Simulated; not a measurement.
# VNi3, PBE: a self-consistent calculation at fixed positions

Program: an electronic-structure code (development build), plane waves with its own PAW datasets. The cell is a known structure type with other elements put in, at an estimated volume, with no exact symmetry. It was generated, and needn't be a real material.

## Input

Lengths are in Å, energies in eV and positions fractional. Keys for the starting density, mixing and convergence are left out.

```yaml
crystal:
  lattice:
    - [3.535907, -0.015482, 0.013006]
    - [-0.015482, 3.589263, 0.015713]
    - [0.013006, 0.015713, 3.505127]
  atoms:
    - { symbol: V, position: [0.041336, 0.965657, 0.971605] }
    - { symbol: Ni, position: [0.065884, 0.563331, 0.53589], spin: 1.95, spin_axis: [-0.08144, 0.64285, 0.76165] }
    - { symbol: Ni, position: [0.569057, 0.987912, 0.47384], spin: 1.95, spin_axis: [0.34826, 0.64263, 0.68245] }
    - { symbol: Ni, position: [0.515135, 0.548617, 0.021202], spin: 1.95, spin_axis: [0.71682, -0.42605, 0.55196] }
kpoints:
  mp_grid: { grid: [5, 5, 5], shift: [0.0, 0.0, 0.5] }
magnetization:
  noncollinear: true
  spin_orbit: false
scf:
  occupations: { method: fermi_dirac, width: 0.0748 }
hamiltonian:
  pseudopotentials: { kind: paw }
  xc: pbe
basis:
  ecutwfc: 420
```

## Result

The moments were held by a constraint that the input above leaves out: spin_locking {"lock_directions": true}.

- Free energy: -20431.3099 eV per cell, -5107.8275 eV per atom (its zero depends on the PAW datasets)
- Energy extrapolated to zero smearing: -20431.2623 eV per cell
- Valence electrons: 67
- k-points at the start of the run: 125
- Spin: spinor wavefunctions
- Total spin moment of the cell: about (0.4, 0.2, 0.6) μB

Electrons near each atom are the smooth valence density's integral over a sphere (radii in Å: V 1.40, Ni 1.38). The spheres may overlap, only waves up to 11 Å⁻¹ are summed, and the values aren't ionic charges. The spin moments are the program's own, under a smooth weight round each atom that overlaps its neighbours', so an atom can show some of a neighbour's spin and they needn't add up to the total.

| Atom | Electrons | Spin moment (x, y, z), μB |
|---|---|---|
| V 1 | 12.84 | 0.25, 0.14, 0.41 |
| Ni 2 | 18.30 | 0.02, 0.03, 0.06 |
| Ni 3 | 18.17 | 0.03, 0.03, 0.06 |
| Ni 4 | 18.22 | 0.04, 0.00, 0.05 |

Long-wave Fourier components of the smooth valence density, as the integral over the cell of the density times exp(-iG·r), in electrons:

| h k l | d, Å | Re | Im |
|---|---|---|---|
| 0 1 0 | 3.589 | -3.75 | 13.3 |
| 1 0 0 | 3.536 | -5.46 | -0.73 |
| 0 0 1 | 3.505 | -5.03 | 0.59 |
| 1 -1 0 | 2.530 | -4.66 | 5.51 |
| 0 1 1 | 2.519 | -6.51 | -2.13 |
| 1 1 0 | 2.508 | -1.48 | 8.18 |
| 1 0 1 | 2.498 | -2.84 | 6.27 |
| 0 1 -1 | 2.497 | -5.10 | 1.39 |
| 1 0 -1 | 2.480 | -7.70 | -8.13 |
| 1 -1 -1 | 2.052 | 33.4 | -4.37 |
| 1 1 1 | 2.051 | 30.7 | -15.8 |
| 1 -1 1 | 2.050 | 36.5 | -7.02 |
| 1 1 -1 | 2.029 | 33.7 | -15.2 |
| 0 2 0 | 1.794 | 28.1 | -8.69 |
